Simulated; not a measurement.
# F4Ni2, a composed functional: a self-consistent calculation at fixed positions

Program: an electronic-structure code (development build), plane waves with its own PAW datasets. The cell matches entry 2100984 of the Crystallography Open Database, at 0.991 times its volume per atom.

## Input

Lengths are in Å, energies in eV and positions fractional. Keys for the starting density, mixing and convergence are left out.

```yaml
crystal:
  lattice:
    - [4.63583915, 0.0, 0.0]
    - [0.0, 4.63583915, 0.0]
    - [0.0, 0.0, 3.07440773]
  atoms:
    - { symbol: F, position: [0.30369, 0.30369, 0.0] }
    - { symbol: F, position: [0.19631, 0.80369, 0.5] }
    - { symbol: F, position: [0.69631, 0.69631, 0.0] }
    - { symbol: F, position: [0.80369, 0.19631, 0.5] }
    - { symbol: Ni, position: [0.0, 0.0, 0.0], spin: 2.0 }
    - { symbol: Ni, position: [0.5, 0.5, 0.5], spin: 2.0 }
kpoints:
  mp_grid: { grid: [2, 2, 4], shift: [0, 0, 0] }
magnetization:
  spin_polarized: true
scf:
  occupations: { method: methfessel_paxton, width: 0.0916 }
hamiltonian:
  pseudopotentials: { kind: paw }
  xc: { exchange: pbesol, correlation: pbesol, exx: { coeff: 0.064 } }
total_charge: -1
basis:
  ecutwfc: 420
```

## Result

The hybrid ran on the mesh above. Its free energy and density were then corrected to a 4×4×6 mesh, by adding the change that a PBEsol run showed between the two meshes.

- Free energy: -14808.3935 eV per cell, -2468.0656 eV per atom (its zero depends on the PAW datasets)
- Valence electrons: 65
- k-points at the start of the run: 9
- Spin: collinear
- Total spin moment of the cell: about 3.0 μB

Electrons near each atom are the smooth valence density's integral over a sphere (radii in Å: F 0.96, Ni 1.38). The spheres may overlap, only waves up to 11 Å⁻¹ are summed, and the values aren't ionic charges. The spin moments are the program's own, from other spheres that don't overlap.

| Atom | Electrons | Spin moment, μB |
|---|---|---|
| F 1 | 6.77 | 0.09 |
| F 2 | 6.77 | 0.09 |
| F 3 | 6.77 | 0.09 |
| F 4 | 6.77 | 0.09 |
| Ni 5 | 18.00 | 1.29 |
| Ni 6 | 18.00 | 1.29 |

Long-wave Fourier components of the smooth valence density, as its integral over the cell times exp(-iG·r), in electrons:

| h k l | d, Å | Re | Im |
|---|---|---|---|
| 1 1 0 | 3.278 | 30.7 | 0.00 |
| 1 -1 0 | 3.278 | 30.7 | 0.00 |
| 0 1 1 | 2.562 | 18.5 | 0.00 |
| 0 1 -1 | 2.562 | 18.5 | 0.00 |
| 1 0 1 | 2.562 | 18.5 | 0.00 |
| 1 0 -1 | 2.562 | 18.5 | 0.00 |
| 0 2 0 | 2.318 | 9.28 | 0.00 |
| 2 0 0 | 2.318 | 9.28 | 0.00 |
| 1 1 1 | 2.243 | -15.9 | 0.00 |
| 1 1 -1 | 2.243 | -15.9 | 0.00 |
| 1 -1 1 | 2.243 | 15.9 | 0.00 |
| 1 -1 -1 | 2.243 | 15.9 | 0.00 |
| 1 2 0 | 2.073 | 9.78 | 0.00 |
| 1 -2 0 | 2.073 | -9.78 | 0.00 |

This state isn't known to be the ground state.
